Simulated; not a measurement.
# Au8Pr4, PBE: a self-consistent calculation at fixed positions

Program: an electronic-structure code (development build), plane waves with its own PAW datasets. The cell matches entry 1510458 of the Crystallography Open Database, at 1.038 times its volume per atom.

## Input

Lengths are in Å, energies in eV and positions fractional. Keys for the starting density, mixing and convergence are left out.

```yaml
crystal:
  lattice:
    - [0.0, 0.0, 8.27918837]
    - [4.72980778, 0.0, 0.0]
    - [0.0, 7.12710762, 0.0]
  atoms:
    - { symbol: Au, position: [0.165, 0.0, 0.051] }
    - { symbol: Au, position: [0.665, 0.5, 0.551] }
    - { symbol: Au, position: [0.165, 0.0, 0.449] }
    - { symbol: Au, position: [0.665, 0.5, 0.949] }
    - { symbol: Au, position: [0.335, 0.5, 0.449] }
    - { symbol: Au, position: [0.835, 0.0, 0.949] }
    - { symbol: Au, position: [0.335, 0.5, 0.051] }
    - { symbol: Au, position: [0.835, 0.0, 0.551] }
    - { symbol: Pr, position: [0.038, 0.5, 0.75], spin: 2.0 }
    - { symbol: Pr, position: [0.538, 0.0, 0.25], spin: 2.0 }
    - { symbol: Pr, position: [0.462, 0.0, 0.75], spin: 2.0 }
    - { symbol: Pr, position: [0.962, 0.5, 0.25], spin: 2.0 }
kpoints:
  mp_grid: { grid: [2, 4, 3], shift: [0.5, 0.0, 0.0] }
magnetization:
  spin_polarized: true
scf:
  occupations: { method: fermi_dirac }
hamiltonian:
  pseudopotentials: { kind: paw }
  xc: pbe
basis:
  ecutwfc: 420
```

## Result

- Free energy: -132941.9932 eV per cell, -11078.4994 eV per atom (its zero depends on the PAW datasets)
- Energy extrapolated to zero smearing: -132941.5631 eV per cell
- Valence electrons: 204
- k-points at the start of the run: 12 (the crystal's symmetry wasn't imposed)
- Spin: collinear

Electrons near each atom are the smooth valence density's integral over a sphere (radii in Å: Au 1.40, Pr 1.40). The spheres may overlap, only waves up to 11 Å⁻¹ are summed, and the values aren't ionic charges. The spin moments are the program's own, from other spheres that don't overlap.

| Atom | Electrons | Spin moment, μB |
|---|---|---|
| Au 1 | 17.91 | 0.00 |
| Au 2 | 17.91 | 0.00 |
| Au 3 | 17.91 | 0.00 |
| Au 4 | 17.91 | 0.00 |
| Au 5 | 17.91 | 0.00 |
| Au 6 | 17.91 | 0.00 |
| Au 7 | 17.91 | 0.00 |
| Au 8 | 17.91 | 0.00 |
| Pr 9 | 10.39 | 2.29 |
| Pr 10 | 10.39 | 2.29 |
| Pr 11 | 10.39 | 2.29 |
| Pr 12 | 10.39 | 2.29 |

Long-wave Fourier components of the smooth valence density, as its integral over the cell times exp(-iG·r), in electrons:

| h k l | d, Å | Re | Im |
|---|---|---|---|
| 1 0 1 | 5.401 | -26.1 | -0.01 |
| 1 0 -1 | 5.401 | 26.1 | -0.01 |
| 2 0 0 | 4.140 | -27.7 | 0.00 |
| 1 1 0 | 4.107 | 28.3 | 0.00 |
| 1 -1 0 | 4.107 | 28.3 | 0.00 |
| 0 0 2 | 3.564 | 58.2 | -0.02 |
| 2 1 1 | 2.854 | -34.2 | 0.01 |
| 2 1 -1 | 2.854 | 34.2 | 0.01 |
| 2 -1 1 | 2.854 | -34.2 | 0.01 |
| 2 -1 -1 | 2.854 | 34.2 | 0.01 |
| 2 0 2 | 2.701 | -49.8 | -0.02 |
| 2 0 -2 | 2.701 | -49.8 | 0.02 |
| 1 1 2 | 2.692 | 53.0 | 0.02 |
| 1 1 -2 | 2.692 | 53.0 | -0.02 |

This state isn't known to be the ground state. An open f shell has many self-consistent states, and a run often ends in a higher one.
